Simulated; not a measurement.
# K4H15Al4, PBEsol: a self-consistent calculation at fixed positions

Program: an electronic-structure code (development build), plane waves with its own PAW datasets. The cell is a crystal's, with a point defect. It was generated, and needn't be a real material.

## Input

Lengths are in Å, energies in eV and positions fractional. Keys for the starting density, mixing and convergence are left out.

```yaml
crystal:
  lattice:
    - [-2.751348, 8.02106, 6.340326]
    - [5.544896, 0.009508, 0.005879]
    - [2.770363, 2.771213, -6.457911]
  atoms:
    - { symbol: K, position: [0.186883, 0.110105, 0.943645] }
    - { symbol: K, position: [0.684847, 0.125557, 0.435944] }
    - { symbol: K, position: [0.31087, 0.877282, 0.56899] }
    - { symbol: K, position: [0.812071, 0.896454, 0.053833] }
    - { symbol: H, position: [0.446058, 0.801928, 0.373851] }
    - { symbol: H, position: [0.952829, 0.792971, 0.868801] }
    - { symbol: H, position: [0.147423, 0.16994, 0.567209] }
    - { symbol: H, position: [0.641186, 0.181037, 0.059763] }
    - { symbol: H, position: [0.350044, 0.281421, 0.264768] }
    - { symbol: H, position: [0.841448, 0.277946, 0.754734] }
    - { symbol: H, position: [0.390746, 0.394916, 0.812068] }
    - { symbol: H, position: [0.890346, 0.4037, 0.309799] }
    - { symbol: H, position: [0.057532, 0.208667, 0.125938] }
    - { symbol: H, position: [0.348265, 0.825502, 0.934715] }
    - { symbol: H, position: [0.848641, 0.818999, 0.432206] }
    - { symbol: H, position: [0.152451, 0.719228, 0.23989] }
    - { symbol: H, position: [0.662118, 0.726632, 0.733313] }
    - { symbol: H, position: [0.115304, 0.597936, 0.697241] }
    - { symbol: H, position: [0.609246, 0.618017, 0.180721] }
    - { symbol: Al, position: [0.436691, 0.631861, 0.183834] }
    - { symbol: Al, position: [0.933545, 0.631951, 0.676359] }
    - { symbol: Al, position: [0.055922, 0.369481, 0.305001] }
    - { symbol: Al, position: [0.57021, 0.36581, 0.813263] }
kpoints:
  mp_grid: { grid: [2, 4, 3], shift: [0.5, 0.5, 0.5] }
magnetization:
  spin_polarized: false
scf:
  occupations: { method: fermi_dirac }
  lower_state_search: "off"
hamiltonian:
  pseudopotentials: { kind: paw }
  xc: pbesol
total_charge: -2
basis:
  ecutwfc: 420
```

## Result

- Free energy: -8389.7847 eV per cell, -364.7732 eV per atom (its zero depends on the PAW datasets)
- Energy extrapolated to zero smearing: -8389.6910 eV per cell
- Valence electrons: 65
- k-points at the start of the run: 12
- Spin: not polarised

Electrons near each atom are the smooth valence density's integral over a sphere (radii in Å: K 1.40, H 0.66, Al 1.40). The spheres may overlap, only waves up to 11 Å⁻¹ are summed, and the values aren't ionic charges.

| Atom | Electrons |
|---|---|
| K 1 | 7.88 |
| K 2 | 7.86 |
| K 3 | 7.87 |
| K 4 | 7.88 |
| H 5 | 0.60 |
| H 6 | 0.61 |
| H 7 | 0.60 |
| H 8 | 0.64 |
| H 9 | 0.61 |
| H 10 | 0.60 |
| H 11 | 0.60 |
| H 12 | 0.62 |
| H 13 | 0.61 |
| H 14 | 0.62 |
| H 15 | 0.62 |
| H 16 | 0.60 |
| H 17 | 0.60 |
| H 18 | 0.60 |
| H 19 | 0.61 |
| Al 20 | 1.92 |
| Al 21 | 1.92 |
| Al 22 | 1.94 |
| Al 23 | 1.92 |

Long-wave Fourier components of the smooth valence density, as its integral over the cell times exp(-iG·r), in electrons:

| h k l | d, Å | Re | Im |
|---|---|---|---|
| 1 0 0 | 9.875 | 0.77 | -0.15 |
| 0 0 1 | 6.784 | 1.11 | -0.13 |
| 1 0 -1 | 6.430 | -0.36 | -0.43 |
| 0 1 0 | 5.096 | 15.4 | 0.44 |
| 1 -1 -1 | 5.088 | 13.2 | -0.20 |
| 1 0 1 | 5.014 | 13.5 | 0.49 |
| 2 0 0 | 4.937 | -14.6 | 0.01 |
| 0 1 1 | 4.857 | -0.06 | -0.61 |
| 1 -1 0 | 4.848 | -0.34 | 0.41 |
| 2 0 -1 | 4.605 | 0.97 | 0.66 |
| 1 1 0 | 4.265 | 1.14 | -0.63 |
| 2 -1 -1 | 4.249 | -0.22 | 0.73 |
| 1 1 1 | 3.874 | 1.38 | 0.77 |
| 2 -1 0 | 3.860 | -1.89 | -0.40 |

This state isn't known to be the ground state.
